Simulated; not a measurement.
# H2, PBE: a self-consistent calculation at fixed positions

Program: an electronic-structure code (development build), plane waves with its own PAW datasets. The system is an isolated atom, molecule or cluster in a periodic box.

## Input

Lengths are in Å, energies in eV and positions fractional. Keys for the starting density, mixing and convergence are left out.

```yaml
crystal:
  lattice:
    - [9.431175, 0.0, 0.0]
    - [0.0, 11.707314, 0.0]
    - [0.0, 0.0, 12.321648]
  atoms:
    - { symbol: H, position: [0.593847, 0.988592, 0.989388] }
    - { symbol: H, position: [0.608269, 0.928786, 0.952629] }
kpoints:
  mp_grid: { grid: [1, 1, 1], shift: [0.0, 0.0, 0.0] }
magnetization:
  spin_polarized: false
scf:
  occupations: { method: cold, width: 0.0112 }
  lower_state_search: "off"
hamiltonian:
  pseudopotentials: { kind: paw }
  xc: pbe
basis:
  ecutwfc: 420
```

## Result

- Free energy: -31.6166 eV per cell, -15.8083 eV per atom (its zero depends on the PAW datasets)
- Energy extrapolated to zero smearing: -31.6166 eV per cell
- Valence electrons: 2
- k-points at the start of the run: 1
- Spin: not polarised

Electrons near each atom are the smooth valence density's integral over a sphere (radii in Å: H 0.66). The spheres may overlap, only waves up to 11 Å⁻¹ are summed, and the values aren't ionic charges.

| Atom | Electrons |
|---|---|
| H 1 | 0.70 |
| H 2 | 0.70 |

Long-wave Fourier components of the smooth valence density, as its integral over the cell times exp(-iG·r), in electrons:

| h k l | d, Å | Re | Im |
|---|---|---|---|
| 0 0 1 | 12.322 | 1.90 | 0.35 |
| 0 1 0 | 11.707 | 1.85 | 0.49 |
| 1 0 0 | 9.431 | -1.53 | 1.13 |
| 0 1 1 | 8.487 | 1.65 | 0.78 |
| 0 1 -1 | 8.487 | 1.87 | 0.14 |
| 1 0 1 | 7.489 | -1.66 | 0.81 |
| 1 0 -1 | 7.489 | -1.25 | 1.34 |
| 1 1 0 | 7.345 | -1.70 | 0.67 |
| 1 -1 0 | 7.345 | -1.13 | 1.41 |
| 1 1 1 | 6.309 | -1.72 | 0.34 |
| 1 1 -1 | 6.309 | -1.52 | 0.94 |
| 1 -1 1 | 6.309 | -1.35 | 1.16 |
| 1 -1 -1 | 6.309 | -0.82 | 1.52 |
| 0 0 2 | 6.161 | 1.63 | 0.62 |

This state isn't known to be the ground state.
